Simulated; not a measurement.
# Pd3Tl3Dy3, a composed functional +U: a self-consistent calculation at fixed positions

Program: an electronic-structure code (development build), plane waves with its own PAW datasets. The cell is strained, with displaced atoms. It was generated, and needn't be a real material.

## Input

Lengths are in Å, energies in eV and positions fractional. Keys for the starting density, mixing and convergence are left out.

```yaml
crystal:
  lattice:
    - [7.86652, 0.037061, 0.052231]
    - [-3.901164, 6.790394, -0.020007]
    - [0.025236, 0.003408, 3.795156]
  atoms:
    - { symbol: Pd, position: [0.972177, 0.986426, 0.478424] }
    - { symbol: Pd, position: [0.299235, 0.651517, 0.014796] }
    - { symbol: Pd, position: [0.65351, 0.326976, 0.973998] }
    - { symbol: Tl, position: [0.252288, 0.02782, 0.943349] }
    - { symbol: Tl, position: [0.721639, 0.726252, 0.99491] }
    - { symbol: Tl, position: [0.951374, 0.262055, 0.052889] }
    - { symbol: Dy, position: [0.604466, 0.035458, 0.509538] }
    - { symbol: Dy, position: [0.433411, 0.403623, 0.516819] }
    - { symbol: Dy, position: [0.978289, 0.56184, 0.508682] }
kpoints:
  mp_grid: { grid: [3, 3, 5], shift: [0.0, 0.5, 0.5] }
magnetization:
  spin_polarized: false
scf:
  occupations: { method: fermi_dirac }
hamiltonian:
  pseudopotentials: { kind: paw }
  xc: { exchange: { slater: 0.79, rpw86: 0.21 }, correlation: pbe }
  hubbard:
    projectors: all-electron-ortho-atomic
    sites:
      - { species: Dy, l: f, u: 4.19, j: 0.83 }
      - { species: Pd, l: d, u: 1.54, j: 0.66 }
basis:
  ecutwfc: 420
```

## Result

- Free energy: -85127.0131 eV per cell, -9458.5570 eV per atom (its zero depends on the PAW datasets)
- Energy extrapolated to zero smearing: -85126.5049 eV per cell
- Valence electrons: 153
- k-points at the start of the run: 23
- Spin: not polarised

Electrons near each atom are the smooth valence density's integral over a sphere (radii in Å: Pd 1.40, Tl 1.40, Dy 1.40). The spheres may overlap, only waves up to 11 Å⁻¹ are summed, and the values aren't ionic charges.

| Atom | Electrons |
|---|---|
| Pd 1 | 17.30 |
| Pd 2 | 17.18 |
| Pd 3 | 17.53 |
| Tl 4 | 11.38 |
| Tl 5 | 11.40 |
| Tl 6 | 11.50 |
| Dy 7 | 17.88 |
| Dy 8 | 17.88 |
| Dy 9 | 17.89 |

Eigenvalues of the Hubbard occupation matrices (for one spin):

- Pd 1 4d: 0.90 0.91 0.94 0.95 0.97
- Pd 2 4d: 0.92 0.93 0.94 0.94 0.95
- Pd 3 4d: 0.91 0.92 0.93 0.94 0.94
- Dy 7 4f: 0.25 0.26 0.26 1.00 1.00 1.00 1.00
- Dy 8 4f: 0.25 0.26 0.27 1.00 1.00 1.00 1.00
- Dy 9 4f: 0.25 0.26 0.27 1.00 1.00 1.00 1.00

Long-wave Fourier components of the smooth valence density, as its integral over the cell times exp(-iG·r), in electrons:

| h k l | d, Å | Re | Im |
|---|---|---|---|
| 1 0 0 | 6.839 | -2.33 | 10.0 |
| 0 1 0 | 6.809 | -6.03 | -9.16 |
| 1 -1 0 | 6.784 | -6.31 | -5.04 |
| 1 1 0 | 3.948 | 16.4 | 17.3 |
| 2 -1 0 | 3.933 | 4.89 | -1.58 |
| 1 -2 0 | 3.916 | 19.7 | 4.90 |
| 0 0 1 | 3.795 | -5.40 | 2.78 |
| 2 0 0 | 3.420 | 14.2 | 2.40 |
| 0 2 0 | 3.404 | 20.3 | -5.88 |
| 2 -2 0 | 3.392 | 24.8 | -10.5 |
| 1 0 1 | 3.336 | -7.50 | -12.2 |
| 1 -1 1 | 3.327 | -0.69 | 1.06 |
| 0 1 1 | 3.317 | -8.35 | 2.55 |
| 0 1 -1 | 3.312 | -11.1 | 3.08 |

This state isn't known to be the ground state.
